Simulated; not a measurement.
# S8B4Ba2, PBE: a self-consistent calculation at fixed positions

Program: an electronic-structure code (development build), plane waves with its own PAW datasets. The cell is strained, with displaced atoms. It was generated, and needn't be a real material.

## Input

Lengths are in Å, energies in eV and positions fractional. Keys for the starting density, mixing and convergence are left out.

```yaml
crystal:
  lattice:
    - [6.617734, -0.030852, -0.018004]
    - [3.345304, -7.831356, -0.052529]
    - [2.163258, -0.041241, -5.64934]
  atoms:
    - { symbol: S, position: [0.314095, 0.013226, 0.772794] }
    - { symbol: S, position: [0.267545, 0.000795, 0.243486] }
    - { symbol: B, position: [0.902234, 0.721834, 0.646164] }
    - { symbol: B, position: [0.60949, 0.24804, 0.130695] }
    - { symbol: B, position: [0.401333, 0.074121, 0.990028] }
    - { symbol: B, position: [0.469237, 0.955321, 0.438923] }
    - { symbol: S, position: [0.43535, 0.272191, 0.913271] }
    - { symbol: S, position: [0.720557, 0.708361, 0.431778] }
    - { symbol: Ba, position: [0.849418, 0.328459, 0.554471] }
    - { symbol: Ba, position: [0.236287, 0.686846, 0.026363] }
    - { symbol: S, position: [0.70165, 0.075535, 0.32188] }
    - { symbol: S, position: [0.760338, 0.89601, 0.850528] }
    - { symbol: S, position: [0.115081, 0.55623, 0.547133] }
    - { symbol: S, position: [0.716898, 0.418251, 0.087911] }
kpoints:
  mp_grid: { grid: [3, 3, 3], shift: [0.5, 0.0, 0.0] }
magnetization:
  spin_polarized: false
scf:
  occupations: { method: fermi_dirac }
  lower_state_search: "off"
hamiltonian:
  pseudopotentials: { kind: paw }
  xc: pbe
basis:
  ecutwfc: 420
```

## Result

- Free energy: -19748.5256 eV per cell, -1410.6090 eV per atom (its zero depends on the PAW datasets)
- Energy extrapolated to zero smearing: -19748.5256 eV per cell
- Valence electrons: 80
- k-points at the start of the run: 14
- Spin: not polarised

Electrons near each atom are the smooth valence density's integral over a sphere (radii in Å: S 1.32, B 1.15, Ba 1.40). The spheres may overlap, only waves up to 11 Å⁻¹ are summed, and the values aren't ionic charges.

| Atom | Electrons |
|---|---|
| S 1 | 5.69 |
| S 2 | 5.82 |
| B 3 | 3.56 |
| B 4 | 3.23 |
| B 5 | 3.80 |
| B 6 | 2.88 |
| S 7 | 5.69 |
| S 8 | 5.40 |
| Ba 9 | 7.38 |
| Ba 10 | 7.34 |
| S 11 | 5.58 |
| S 12 | 5.54 |
| S 13 | 5.83 |
| S 14 | 5.52 |

Long-wave Fourier components of the smooth valence density, as the integral over the cell of the density times exp(-iG·r), in electrons:

| h k l | d, Å | Re | Im |
|---|---|---|---|
| 0 1 0 | 7.815 | 5.17 | -0.67 |
| 1 1 0 | 5.751 | -4.62 | 1.85 |
| 1 0 0 | 5.733 | -5.47 | 4.50 |
| 0 0 1 | 5.643 | 1.53 | -0.44 |
| 1 1 1 | 4.956 | 6.15 | 0.33 |
| 1 0 1 | 4.914 | -8.13 | -6.19 |
| 0 1 1 | 4.599 | 1.68 | -3.12 |
| 0 1 -1 | 4.551 | 4.33 | -0.82 |
| 1 2 0 | 3.991 | -12.5 | -7.57 |
| 1 -1 0 | 3.973 | -13.6 | -9.93 |
| 0 2 0 | 3.908 | 1.25 | -0.71 |
| 1 2 1 | 3.707 | -2.12 | 5.03 |
| 1 -1 1 | 3.655 | 2.17 | -3.74 |
| 1 0 -1 | 3.487 | -10.5 | -10.6 |

This state isn't known to be the ground state.
